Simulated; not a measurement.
# O6Si3, r2SCAN: a self-consistent calculation at fixed positions

Program: an electronic-structure code (development build), plane waves with its own PAW datasets. The cell matches entry 8103513 of the Crystallography Open Database, at 1.007 times its volume per atom.

## Input

Lengths are in Å, energies in eV and positions fractional. Keys for the starting density, mixing and convergence are left out.

```yaml
crystal:
  lattice:
    - [4.59419574, 0.0, 0.0]
    - [-2.29709787, 3.97868579, 0.0]
    - [0.0, 0.0, 5.20167613]
  atoms:
    - { symbol: O, position: [0.4006, 0.3052, 0.2423] }
    - { symbol: O, position: [0.6948, 0.0954, 0.57563] }
    - { symbol: O, position: [0.9046, 0.5994, 0.90897] }
    - { symbol: O, position: [0.3052, 0.4006, 0.7577] }
    - { symbol: O, position: [0.0954, 0.6948, 0.42437] }
    - { symbol: O, position: [0.5994, 0.9046, 0.09103] }
    - { symbol: Si, position: [0.4476, 0.0, 0.3333] }
    - { symbol: Si, position: [0.0, 0.4476, 0.66663] }
    - { symbol: Si, position: [0.5524, 0.5524, 0.99997] }
kpoints:
  mp_grid: { grid: [5, 5, 4], shift: [0.0, 0.0, 0.5] }
magnetization:
  spin_polarized: false
scf:
  occupations: { method: gaussian, width: 0.1682 }
  lower_state_search: "off"
hamiltonian:
  pseudopotentials: { kind: paw }
  xc: r2scan
basis:
  ecutwfc: 500
```

## Result

- Free energy: -5339.7442 eV per cell, -593.3049 eV per atom (its zero depends on the PAW datasets)
- Energy extrapolated to zero smearing: -5339.7442 eV per cell
- Valence electrons: 48
- k-points at the start of the run: 18
- Spin: not polarised

Electrons near each atom are the smooth valence density's integral over a sphere (radii in Å: O 0.95, Si 1.40). The spheres may overlap, only waves up to 11 Å⁻¹ are summed, and the values aren't ionic charges.

| Atom | Electrons |
|---|---|
| O 1 | 6.06 |
| O 2 | 6.06 |
| O 3 | 6.06 |
| O 4 | 6.06 |
| O 5 | 6.06 |
| O 6 | 6.06 |
| Si 7 | 7.72 |
| Si 8 | 7.72 |
| Si 9 | 7.72 |

Long-wave Fourier components of the smooth valence density, as its integral over the cell times exp(-iG·r), in electrons:

| h k l | d, Å | Re | Im |
|---|---|---|---|
| 1 0 0 | 3.979 | -4.81 | 0.00 |
| 1 -1 0 | 3.979 | -4.81 | 0.00 |
| 0 1 0 | 3.979 | -4.81 | 0.00 |
| 0 1 1 | 3.160 | -1.44 | -2.50 |
| 0 1 -1 | 3.160 | -5.00 | 8.67 |
| 1 0 1 | 3.160 | -5.00 | 8.66 |
| 1 0 -1 | 3.160 | -1.44 | -2.50 |
| 1 -1 1 | 3.160 | 2.89 | 0.00 |
| 1 -1 -1 | 3.160 | 10.0 | 0.00 |
| 2 -1 0 | 2.297 | -7.78 | -14.0 |
| 1 1 0 | 2.297 | -7.78 | 14.0 |
| 1 -2 0 | 2.297 | -7.78 | 14.0 |
| 0 1 2 | 2.177 | 0.31 | -0.53 |
| 0 1 -2 | 2.177 | 9.29 | 16.1 |

This state isn't known to be the ground state.
